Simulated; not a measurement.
# B2F, LDA: a self-consistent calculation at fixed positions

Program: an electronic-structure code (development build), plane waves with its own PAW datasets. The cell is a known structure type with other elements put in, then strained and with its atoms displaced. It was generated, and needn't be a real material.

## Input

Lengths are in Å, energies in eV and positions fractional. Keys for the starting density, mixing and convergence are left out.

```yaml
crystal:
  lattice:
    - [1.421831, 2.478682, -0.013738]
    - [-1.407128, 2.470194, -0.003708]
    - [-0.012598, -0.01265, 3.538367]
  atoms:
    - { symbol: B, position: [0.318731, 0.333596, 0.492337] }
    - { symbol: B, position: [0.64811, 0.697036, 0.472819] }
    - { symbol: F, position: [0.05769, 0.986356, 0.002857] }
kpoints:
  mp_grid: { grid: [7, 7, 5], shift: [0.5, 0.0, 0.0] }
magnetization:
  spin_polarized: false
scf:
  occupations: { method: fermi_dirac }
  lower_state_search: "off"
hamiltonian:
  pseudopotentials: { kind: paw }
  xc: lda
basis:
  ecutwfc: 420
```

## Result

- Free energy: -1088.9809 eV per cell, -362.9936 eV per atom (its zero depends on the PAW datasets)
- Energy extrapolated to zero smearing: -1088.9605 eV per cell
- Valence electrons: 13
- k-points at the start of the run: 123
- Spin: not polarised

Electrons near each atom are the smooth valence density's integral over a sphere (radii in Å: B 1.15, F 0.96). The spheres may overlap, only waves up to 11 Å⁻¹ are summed, and the values aren't ionic charges.

| Atom | Electrons |
|---|---|
| B 1 | 3.16 |
| B 2 | 3.17 |
| F 3 | 6.57 |

Long-wave Fourier components of the smooth valence density, as its integral over the cell times exp(-iG·r), in electrons:

| h k l | d, Å | Re | Im |
|---|---|---|---|
| 0 0 1 | 3.538 | 2.41 | -0.45 |
| 1 1 0 | 2.474 | 3.59 | -1.31 |
| 1 0 0 | 2.462 | 3.60 | -1.77 |
| 0 1 0 | 2.450 | 4.10 | 0.47 |
| 1 1 -1 | 2.034 | 4.56 | -1.09 |
| 1 0 -1 | 2.030 | 4.29 | -1.35 |
| 1 1 1 | 2.021 | 4.45 | -1.09 |
| 0 1 1 | 2.017 | 4.36 | 0.27 |
| 1 0 1 | 2.012 | 4.23 | -1.36 |
| 0 1 -1 | 2.012 | 4.29 | 0.34 |
| 0 0 2 | 1.769 | 4.51 | 0.09 |
| 1 1 -2 | 1.444 | 2.11 | -0.52 |
| 1 0 -2 | 1.443 | 2.11 | -0.75 |
| 0 1 2 | 1.436 | 2.27 | 0.10 |

This state isn't known to be the ground state.
